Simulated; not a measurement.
# Tl2Tb, r2SCAN +U: a self-consistent calculation at fixed positions

Program: an electronic-structure code (development build), plane waves with its own PAW datasets. The cell is a known structure type with other elements put in, at an estimated volume. It was generated, and needn't be a real material.

## Input

Lengths are in Å, energies in eV and positions fractional. Keys for the starting density, mixing and convergence are left out.

```yaml
crystal:
  lattice:
    - [5.204413, 0.0, 0.0]
    - [-2.602207, 4.507158, 0.0]
    - [0.0, 0.0, 3.555266]
  atoms:
    - { symbol: Tl, position: [0.3333, 0.6667, 0.43] }
    - { symbol: Tl, position: [0.6667, 0.3333, 0.57] }
    - { symbol: Tb, position: [0.0, 0.0, 0.0] }
kpoints:
  mp_grid: { grid: [4, 4, 5], shift: [0.0, 0.0, 0.0] }
magnetization:
  spin_polarized: false
scf:
  occupations: { method: fermi_dirac }
hamiltonian:
  pseudopotentials: { kind: paw }
  xc: r2scan
  hubbard:
    projectors: all-electron-ortho-atomic
    sites: [{ species: Tb, l: f, u_eff: 5.98 }]
basis:
  ecutwfc: 500
```

## Result

- Free energy: -32868.4842 eV per cell, -10956.1614 eV per atom (its zero depends on the PAW datasets)
- Energy extrapolated to zero smearing: -32868.4334 eV per cell
- Valence electrons: 45
- k-points at the start of the run: 27
- Spin: not polarised

Electrons near each atom are the smooth valence density's integral over a sphere (radii in Å: Tl 1.40, Tb 1.40). The spheres may overlap, only waves up to 11 Å⁻¹ are summed, and the values aren't ionic charges.

| Atom | Electrons |
|---|---|
| Tl 1 | 11.36 |
| Tl 2 | 11.36 |
| Tb 3 | 16.62 |

Eigenvalues of the Hubbard occupation matrices (for one spin):

- Tb 3 4f: 0.02 0.02 0.03 1.00 1.00 1.00 1.00

Long-wave Fourier components of the smooth valence density, as its integral over the cell times exp(-iG·r), in electrons:

| h k l | d, Å | Re | Im |
|---|---|---|---|
| 0 1 0 | 4.507 | 5.02 | 0.00 |
| 1 0 0 | 4.507 | 5.02 | 0.00 |
| 1 -1 0 | 4.507 | 5.01 | 0.00 |
| 0 0 1 | 3.555 | -2.00 | 0.00 |
| 0 1 1 | 2.791 | 21.2 | 0.00 |
| 0 1 -1 | 2.791 | 11.7 | 0.00 |
| 1 0 1 | 2.791 | 11.7 | 0.00 |
| 1 0 -1 | 2.791 | 21.2 | 0.00 |
| 1 -1 1 | 2.791 | 21.2 | 0.00 |
| 1 -1 -1 | 2.791 | 11.7 | 0.00 |
| 1 1 0 | 2.602 | 21.8 | 0.00 |
| 2 -1 0 | 2.602 | 21.8 | 0.00 |
| 1 -2 0 | 2.602 | 21.8 | 0.00 |
| 0 2 0 | 2.254 | 4.22 | 0.00 |

This state isn't known to be the ground state.
